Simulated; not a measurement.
# Ag4Na4O6, PBE: a self-consistent calculation at fixed positions

Program: an electronic-structure code (development build), plane waves with its own PAW datasets. The cell is a known structure type with other elements put in, then strained and with its atoms displaced. It was generated, and needn't be a real material.

## Input

Lengths are in Å, energies in eV and positions fractional. Keys for the starting density, mixing and convergence are left out.

```yaml
crystal:
  lattice:
    - [5.93332, 0.046833, 0.058646]
    - [0.047896, 6.117034, 0.004376]
    - [-2.723292, -0.018073, 5.346742]
  atoms:
    - { symbol: Ag, position: [0.369571, 0.147551, 0.102474] }
    - { symbol: Ag, position: [0.658236, 0.600385, 0.41908] }
    - { symbol: Ag, position: [0.658473, 0.868396, 0.936055] }
    - { symbol: Ag, position: [0.300064, 0.403663, 0.564574] }
    - { symbol: Na, position: [0.193341, 0.818555, 0.442972] }
    - { symbol: Na, position: [0.867459, 0.33927, 0.047593] }
    - { symbol: Na, position: [0.820461, 0.15377, 0.577918] }
    - { symbol: Na, position: [0.160112, 0.683499, 0.905918] }
    - { symbol: O, position: [0.417512, 0.420406, 0.262796] }
    - { symbol: O, position: [0.657552, 0.874428, 0.265679] }
    - { symbol: O, position: [0.595823, 0.599286, 0.721668] }
    - { symbol: O, position: [0.397541, 0.058349, 0.769345] }
    - { symbol: O, position: [0.027541, 0.003875, 0.968413] }
    - { symbol: O, position: [0.968229, 0.480653, 0.451838] }
kpoints:
  mp_grid: { grid: [4, 3, 4], shift: [0.5, 0.5, 0.5] }
magnetization:
  spin_polarized: false
scf:
  occupations: { method: fermi_dirac }
  lower_state_search: "off"
hamiltonian:
  pseudopotentials: { kind: paw }
  xc: pbe
basis:
  ecutwfc: 420
```

## Result

- Free energy: -39698.4962 eV per cell, -2835.6069 eV per atom (its zero depends on the PAW datasets)
- Energy extrapolated to zero smearing: -39698.3774 eV per cell
- Valence electrons: 148
- k-points at the start of the run: 24
- Spin: not polarised

Electrons near each atom are the smooth valence density's integral over a sphere (radii in Å: Ag 1.40, Na 1.40, O 0.95). The spheres may overlap, only waves up to 11 Å⁻¹ are summed, and the values aren't ionic charges.

| Atom | Electrons |
|---|---|
| Ag 1 | 18.55 |
| Ag 2 | 19.39 |
| Ag 3 | 18.78 |
| Ag 4 | 18.68 |
| Na 5 | 8.37 |
| Na 6 | 8.34 |
| Na 7 | 8.38 |
| Na 8 | 8.36 |
| O 9 | 5.87 |
| O 10 | 5.67 |
| O 11 | 5.70 |
| O 12 | 5.66 |
| O 13 | 5.59 |
| O 14 | 5.78 |

Long-wave Fourier components of the smooth valence density, as its integral over the cell times exp(-iG·r), in electrons:

| h k l | d, Å | Re | Im |
|---|---|---|---|
| 0 1 0 | 6.117 | -5.66 | 2.18 |
| 0 0 1 | 5.373 | -2.57 | -2.49 |
| 1 0 0 | 5.313 | -24.3 | 0.57 |
| 1 0 -1 | 5.071 | -2.89 | -2.37 |
| 1 1 0 | 4.040 | -19.3 | -0.28 |
| 0 1 1 | 4.039 | 32.4 | 3.02 |
| 0 1 -1 | 4.035 | 41.0 | -5.10 |
| 1 -1 0 | 3.982 | 17.2 | 4.58 |
| 1 1 -1 | 3.929 | -11.6 | -4.08 |
| 1 -1 -1 | 3.880 | 1.01 | 1.16 |
| 1 0 1 | 3.143 | 1.77 | 6.55 |
| 0 2 0 | 3.058 | 5.90 | 2.04 |
| 1 0 -2 | 2.993 | 31.9 | -2.44 |
| 2 0 -1 | 2.962 | 8.62 | 4.42 |

This state isn't known to be the ground state.
